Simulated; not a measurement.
# CuS, PBEsol +U: a self-consistent calculation at fixed positions

Program: an electronic-structure code (development build), plane waves with its own PAW datasets. The cell is a known structure type with other elements put in, at an estimated volume. It was generated, and needn't be a real material.

## Input

Lengths are in Å, energies in eV and positions fractional. Keys for the starting density, mixing and convergence are left out.

```yaml
crystal:
  lattice:
    - [0.0, 2.57238119, 2.57238119]
    - [2.57238119, 0.0, 2.57238119]
    - [2.57238119, 2.57238119, 0.0]
  atoms:
    - { symbol: Cu, position: [0.0, 0.0, 0.0], spin: 0.25 }
    - { symbol: S, position: [0.5, 0.5, 0.5] }
kpoints:
  mp_grid: { grid: [6, 6, 6], shift: [0.0, 0.0, 0.0] }
magnetization:
  spin_polarized: true
scf:
  occupations: { method: fermi_dirac, width: 0.0247 }
  lower_state_search: "off"
hamiltonian:
  pseudopotentials: { kind: paw }
  xc: pbesol
  hubbard:
    projectors: all-electron-ortho-atomic
    sites: [{ species: Cu, l: d, u_eff: 2.37 }]
basis:
  ecutwfc: 420
```

## Result

- Free energy: -7473.1783 eV per cell, -3736.5891 eV per atom (its zero depends on the PAW datasets)
- Valence electrons: 25
- Spin: collinear
- Total spin moment of the cell: about 0.2 μB

Electrons near each atom are the smooth valence density's integral over a sphere (radii in Å: Cu 1.40, S 1.32). The spheres may overlap, only waves up to 11 Å⁻¹ are summed, and the values aren't ionic charges. The spin moments are the program's own, from other spheres that don't overlap.

| Atom | Electrons | Spin moment, μB |
|---|---|---|
| Cu 1 | 18.24 | 0.06 |
| S 2 | 5.18 | 0.11 |

Eigenvalues of the Hubbard occupation matrices (spin up; spin down):

- Cu 1 3d: 0.94 0.94 1.00 1.00 1.00; 0.92 0.92 0.99 0.99 0.99

Long-wave Fourier components of the smooth valence density, as its integral over the cell times exp(-iG·r), in electrons:

| h k l | d, Å | Re | Im |
|---|---|---|---|
| 0 0 1 | 2.970 | 11.9 | 0.00 |
| 0 1 0 | 2.970 | 11.9 | 0.00 |
| 1 0 0 | 2.970 | 11.9 | 0.00 |
| 1 1 1 | 2.970 | 11.9 | 0.00 |
| 0 1 1 | 2.572 | 15.3 | 0.00 |
| 1 0 1 | 2.572 | 15.3 | 0.00 |
| 1 1 0 | 2.572 | 15.3 | 0.00 |
| 0 1 -1 | 1.819 | 11.0 | 0.00 |
| 1 0 -1 | 1.819 | 11.0 | 0.00 |
| 1 1 2 | 1.819 | 11.0 | 0.00 |
| 1 2 1 | 1.819 | 11.0 | 0.00 |
| 1 -1 0 | 1.819 | 11.0 | 0.00 |
| 2 1 1 | 1.819 | 11.0 | 0.00 |
| 0 1 2 | 1.551 | 8.94 | 0.00 |

This state isn't known to be the ground state.
